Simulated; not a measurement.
# Se4Cm2, PBE +U with spin-orbit coupling: a self-consistent calculation at fixed positions

Program: an electronic-structure code (development build), plane waves with its own PAW datasets. The cell is strained, with displaced atoms. It was generated, and needn't be a real material.

## Input

Lengths are in Å, energies in eV and positions fractional. Keys for the starting density, mixing and convergence are left out.

```yaml
crystal:
  lattice:
    - [4.025972, 0.043237, -0.020219]
    - [0.043237, 4.185874, 0.034137]
    - [-0.041311, 0.069749, 8.324991]
  atoms:
    - { symbol: Se, position: [0.040524, 0.037615, 0.014254] }
    - { symbol: Se, position: [0.464702, 0.515946, 0.99879] }
    - { symbol: Se, position: [0.511968, 0.994825, 0.626072] }
    - { symbol: Se, position: [0.981368, 0.506416, 0.376769] }
    - { symbol: Cm, position: [0.54908, 0.064129, 0.259362] }
    - { symbol: Cm, position: [0.964823, 0.451908, 0.71298] }
kpoints:
  mp_grid: { grid: [5, 4, 2], shift: [0.0, 0.5, 0.5] }
magnetization:
  noncollinear: true
  spin_orbit: true
scf:
  occupations: { method: fermi_dirac }
hamiltonian:
  pseudopotentials: { kind: paw_fr }
  xc: pbe
  hubbard:
    projectors: all-electron-ortho-atomic
    sites: [{ species: Cm, l: f, u_eff: 3.97 }]
basis:
  ecutwfc: 420
```

## Result

- Free energy: -54490.0802 eV per cell, -9081.6800 eV per atom (its zero depends on the PAW datasets)
- Energy extrapolated to zero smearing: -54489.9732 eV per cell
- Valence electrons: 100
- k-points at the start of the run: 20
- Spin: spinor wavefunctions, with every site's spin moment under 0.01 μB

Electrons near each atom are the smooth valence density's integral over a sphere (radii in Å: Se 1.40, Cm 1.40). The spheres may overlap, only waves up to 11 Å⁻¹ are summed, and the values aren't ionic charges.

| Atom | Electrons |
|---|---|
| Se 1 | 15.05 |
| Se 2 | 15.00 |
| Se 3 | 15.13 |
| Se 4 | 15.15 |
| Cm 5 | 15.39 |
| Cm 6 | 15.37 |

Eigenvalues of the Hubbard occupation matrices (spin and orbital together):

- Cm 5 5f: 0.01 0.01 0.02 0.02 0.03 0.03 0.59 0.59 0.99 0.99 0.99 0.99 0.99 0.99
- Cm 6 5f: 0.01 0.01 0.02 0.02 0.03 0.03 0.61 0.61 0.99 0.99 0.99 0.99 0.99 0.99

Long-wave Fourier components of the smooth valence density, as its integral over the cell times exp(-iG·r), in electrons:

| h k l | d, Å | Re | Im |
|---|---|---|---|
| 0 0 1 | 8.324 | 3.94 | -1.46 |
| 0 1 0 | 4.185 | -0.71 | -9.48 |
| 0 0 2 | 4.162 | 2.05 | -6.26 |
| 1 0 0 | 4.025 | 0.12 | 2.93 |
| 0 1 1 | 3.764 | 0.39 | -6.36 |
| 0 1 -1 | 3.714 | 3.14 | 3.83 |
| 1 0 -1 | 3.638 | -3.31 | -11.4 |
| 1 0 1 | 3.609 | -1.08 | -4.89 |
| 0 1 2 | 2.976 | -2.76 | -13.9 |
| 1 1 0 | 2.932 | -16.6 | -2.70 |
| 0 1 -2 | 2.927 | 0.01 | 23.3 |
| 1 0 -2 | 2.908 | 1.12 | -23.8 |
| 1 0 2 | 2.879 | 0.51 | 4.68 |
| 1 -1 0 | 2.871 | -18.7 | 2.51 |

A later search on this cell and these settings reached a state 1278 meV per atom lower, so the state above isn't the ground state. An open f shell has many self-consistent states, and a run often ends in a higher one.
